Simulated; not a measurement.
# F12SnCuSrNi, PBE +U: a self-consistent calculation at fixed positions

Program: an electronic-structure code (development build), plane waves with its own PAW datasets. The cell is a stack of two films. It was generated, and needn't be a real material.

## Input

Lengths are in Å, energies in eV and positions fractional. Keys for the starting density, mixing and convergence are left out.

```yaml
crystal:
  lattice:
    - [7.255502, -0.034775, 0.014297]
    - [0.053482, -4.963266, -0.005713]
    - [0.012468, 0.007445, 6.393026]
  atoms:
    - { symbol: F, position: [0.280269, 0.409264, 0.092234] }
    - { symbol: F, position: [0.779073, 0.241704, 0.093337] }
    - { symbol: F, position: [0.108311, 0.01282, 0.232699] }
    - { symbol: F, position: [0.504415, 0.101493, 0.400439] }
    - { symbol: Sn, position: [0.021543, 0.338618, 0.086505] }
    - { symbol: Cu, position: [0.555024, 0.340838, 0.095085], spin: 1.0 }
    - { symbol: F, position: [0.606342, 0.624891, 0.276418] }
    - { symbol: F, position: [0.01215, 0.505633, 0.368611] }
    - { symbol: Sr, position: [0.14199, 0.061817, 0.776496] }
    - { symbol: Ni, position: [0.645111, 0.564527, 0.772119], spin: -2.0 }
    - { symbol: F, position: [0.449786, 0.808413, 0.856171] }
    - { symbol: F, position: [0.81038, 0.797561, 0.866949] }
    - { symbol: F, position: [0.13542, 0.596046, 0.582511] }
    - { symbol: F, position: [0.822527, 0.316042, 0.702069] }
    - { symbol: F, position: [0.63972, 0.717489, 0.554148] }
    - { symbol: F, position: [0.456607, 0.313302, 0.684077] }
kpoints:
  mp_grid: { grid: [3, 4, 3], shift: [0.0, 0.5, 0.0] }
magnetization:
  spin_polarized: true
scf:
  occupations: { method: fermi_dirac }
hamiltonian:
  pseudopotentials: { kind: paw }
  xc: pbe
  hubbard:
    sites:
      - { species: Cu, l: d, u_eff: 2.26 }
      - { species: Ni, l: d, u_eff: 6.68 }
    projectors: all-electron-ortho-atomic
total_charge: -2
basis:
  ecutwfc: 420
```

## Result

- Free energy: -31710.4927 eV per cell, -1981.9058 eV per atom (its zero depends on the PAW datasets)
- Energy extrapolated to zero smearing: -31710.3991 eV per cell
- Valence electrons: 147
- k-points at the start of the run: 18
- Spin: collinear
- Total spin moment of the cell: about -0.2 μB

Electrons near each atom are the smooth valence density's integral over a sphere (radii in Å: F 0.96, Sn 1.40, Cu 1.40, Sr 1.40, Ni 1.38). The spheres may overlap, only waves up to 11 Å⁻¹ are summed, and the values aren't ionic charges. The spin moments are the program's own, from other spheres that don't overlap.

| Atom | Electrons | Spin moment, μB |
|---|---|---|
| F 1 | 6.79 | 0.01 |
| F 2 | 6.94 | 0.02 |
| F 3 | 6.73 | 0.00 |
| F 4 | 6.54 | 0.36 |
| Sn 5 | 13.23 | 0.00 |
| Cu 6 | 19.37 | 0.27 |
| F 7 | 6.64 | 0.26 |
| F 8 | 6.73 | 0.05 |
| Sr 9 | 8.10 | 0.00 |
| Ni 10 | 19.59 | -1.30 |
| F 11 | 6.72 | -0.01 |
| F 12 | 6.75 | -0.02 |
| F 13 | 6.64 | 0.11 |
| F 14 | 6.75 | -0.04 |
| F 15 | 6.82 | 0.19 |
| F 16 | 6.67 | 0.11 |

Long-wave Fourier components of the smooth valence density, as its integral over the cell times exp(-iG·r), in electrons:

| h k l | d, Å | Re | Im |
|---|---|---|---|
| 1 0 0 | 7.255 | -17.4 | 19.5 |
| 0 0 1 | 6.393 | 20.9 | 7.16 |
| 0 1 0 | 4.963 | -34.9 | -18.9 |
| 1 0 1 | 4.806 | -13.6 | -3.37 |
| 1 0 -1 | 4.787 | 8.36 | 12.6 |
| 1 1 0 | 4.126 | 4.96 | -18.9 |
| 1 -1 0 | 4.067 | 15.5 | -12.8 |
| 0 1 -1 | 3.925 | 15.4 | -18.1 |
| 0 1 1 | 3.916 | -25.8 | -23.3 |
| 2 0 0 | 3.627 | 19.6 | -36.4 |
| 1 1 1 | 3.467 | 31.3 | -2.73 |
| 1 1 -1 | 3.466 | 0.90 | -3.40 |
| 1 -1 1 | 3.438 | 13.2 | 12.9 |
| 1 -1 -1 | 3.425 | 7.52 | -11.6 |

A later search on this cell and these settings reached a state 1.1 meV per atom lower, so the state above isn't the ground state.
